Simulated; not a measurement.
# Se6Sb2Hg2, r2SCAN: a self-consistent calculation at fixed positions

Program: an electronic-structure code (development build), plane waves with its own PAW datasets. The cell is a known structure type with other elements put in, at an estimated volume. It was generated, and needn't be a real material.

## Input

Lengths are in Å, energies in eV and positions fractional. Keys for the starting density, mixing and convergence are left out.

```yaml
crystal:
  lattice:
    - [6.808361, 0.0, 0.0]
    - [-3.321646, 5.955573, 0.0]
    - [-2.098591, -2.131631, 7.160431]
  atoms:
    - { symbol: Se, position: [0.0761, 0.3345, 0.1901] }
    - { symbol: Se, position: [0.9239, 0.6655, 0.8099] }
    - { symbol: Se, position: [0.2883, 0.2543, 0.7368] }
    - { symbol: Se, position: [0.7117, 0.7457, 0.2632] }
    - { symbol: Se, position: [0.5024, 0.1401, 0.2804] }
    - { symbol: Se, position: [0.4976, 0.8599, 0.7196] }
    - { symbol: Sb, position: [0.4546, 0.4375, 0.3312] }
    - { symbol: Sb, position: [0.5454, 0.5625, 0.6688] }
    - { symbol: Hg, position: [0.8822, 0.2511, 0.661] }
    - { symbol: Hg, position: [0.1178, 0.7489, 0.339] }
kpoints:
  mp_grid: { grid: [3, 3, 3], shift: [0.0, 0.0, 0.0] }
magnetization:
  spin_polarized: false
scf:
  occupations: { method: fermi_dirac, width: 0.0126 }
  lower_state_search: "off"
hamiltonian:
  pseudopotentials: { kind: paw }
  xc: r2scan
total_charge: 1
basis:
  ecutwfc: 500
```

## Result

- Free energy: -73525.4541 eV per cell, -7352.5454 eV per atom (its zero depends on the PAW datasets)
- Energy extrapolated to zero smearing: -73525.4525 eV per cell
- Valence electrons: 165
- k-points at the start of the run: 14
- Spin: not polarised

Electrons near each atom are the smooth valence density's integral over a sphere (radii in Å: Se 1.40, Sb 1.40, Hg 1.40). The spheres may overlap, only waves up to 11 Å⁻¹ are summed, and the values aren't ionic charges.

| Atom | Electrons |
|---|---|
| Se 1 | 15.16 |
| Se 2 | 15.16 |
| Se 3 | 15.17 |
| Se 4 | 15.17 |
| Se 5 | 15.15 |
| Se 6 | 15.15 |
| Sb 7 | 13.95 |
| Sb 8 | 13.95 |
| Hg 9 | 18.40 |
| Hg 10 | 18.40 |

Long-wave Fourier components of the smooth valence density, as its integral over the cell times exp(-iG·r), in electrons:

| h k l | d, Å | Re | Im |
|---|---|---|---|
| 0 0 1 | 7.160 | -29.4 | 0.00 |
| 1 -1 0 | 5.845 | 9.25 | 0.00 |
| 0 1 0 | 5.708 | -20.3 | 0.00 |
| 1 0 0 | 5.519 | -8.26 | 0.00 |
| 1 0 -1 | 5.464 | 23.1 | 0.00 |
| 0 1 -1 | 5.253 | -2.22 | 0.00 |
| 1 -1 -1 | 4.773 | 12.8 | 0.00 |
| 1 -1 1 | 4.317 | -10.2 | 0.00 |
| 0 1 1 | 3.948 | 5.94 | 0.00 |
| 1 0 1 | 3.748 | 3.30 | 0.00 |
| 1 0 -2 | 3.697 | 2.81 | 0.00 |
| 0 0 2 | 3.580 | -86.2 | 0.00 |
| 0 1 -2 | 3.518 | 34.8 | 0.00 |
| 1 1 -1 | 3.441 | -48.1 | 0.00 |

This state isn't known to be the ground state.
